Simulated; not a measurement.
# Pr2Ru2SiC, PBE: a self-consistent calculation at fixed positions

Program: an electronic-structure code (development build), plane waves with its own PAW datasets. The cell is a known structure type with other elements put in, then strained and with its atoms displaced. It was generated, and needn't be a real material.

## Input

Lengths are in Å, energies in eV and positions fractional. Keys for the starting density, mixing and convergence are left out.

```yaml
crystal:
  lattice:
    - [-2.132682, 3.1914, 4.689183]
    - [4.151331, -0.035517, -0.02665]
    - [2.078499, 3.139797, -4.678255]
  atoms:
    - { symbol: Pr, position: [0.306055, 0.814766, 0.687879] }
    - { symbol: Pr, position: [0.68493, 0.185605, 0.307214] }
    - { symbol: Ru, position: [0.795376, 0.501244, 0.793351] }
    - { symbol: Ru, position: [0.212568, 0.491401, 0.215706] }
    - { symbol: Si, position: [0.991791, 0.992332, 0.993479] }
    - { symbol: C, position: [0.494861, 0.502988, 0.496071] }
kpoints:
  mp_grid: { grid: [4, 5, 4], shift: [0.0, 0.5, 0.0] }
magnetization:
  spin_polarized: false
scf:
  occupations: { method: fermi_dirac }
  lower_state_search: "off"
hamiltonian:
  pseudopotentials: { kind: paw }
  xc: pbe
basis:
  ecutwfc: 420
```

## Result

- Free energy: -26514.5725 eV per cell, -4419.0954 eV per atom (its zero depends on the PAW datasets)
- Energy extrapolated to zero smearing: -26514.1012 eV per cell
- Valence electrons: 66
- k-points at the start of the run: 42
- Spin: not polarised

Electrons near each atom are the smooth valence density's integral over a sphere (radii in Å: Pr 1.40, Ru 1.40, Si 1.40, C 1.06). The spheres may overlap, only waves up to 11 Å⁻¹ are summed, and the values aren't ionic charges.

| Atom | Electrons |
|---|---|
| Pr 1 | 10.38 |
| Pr 2 | 10.38 |
| Ru 3 | 15.53 |
| Ru 4 | 15.64 |
| Si 5 | 3.54 |
| C 6 | 4.14 |

Long-wave Fourier components of the smooth valence density, as its integral over the cell times exp(-iG·r), in electrons:

| h k l | d, Å | Re | Im |
|---|---|---|---|
| 1 0 0 | 5.248 | -0.85 | -0.34 |
| 0 0 1 | 5.232 | -1.18 | -0.26 |
| 1 0 -1 | 4.670 | 18.6 | -0.03 |
| 1 -1 -1 | 3.811 | -19.2 | 0.38 |
| 0 1 0 | 3.775 | -18.3 | -0.39 |
| 1 -1 0 | 3.499 | -14.3 | -0.03 |
| 0 1 1 | 3.444 | -15.1 | -0.01 |
| 1 0 1 | 3.165 | -2.10 | 1.77 |
| 2 -1 -1 | 2.817 | 6.31 | 0.65 |
| 2 0 -1 | 2.797 | 12.6 | 0.23 |
| 1 0 -2 | 2.790 | 11.7 | 0.12 |
| 1 -1 -2 | 2.784 | 5.95 | -0.12 |
| 0 1 -1 | 2.783 | 6.37 | -0.39 |
| 1 1 0 | 2.760 | 4.85 | 0.32 |

This state isn't known to be the ground state.
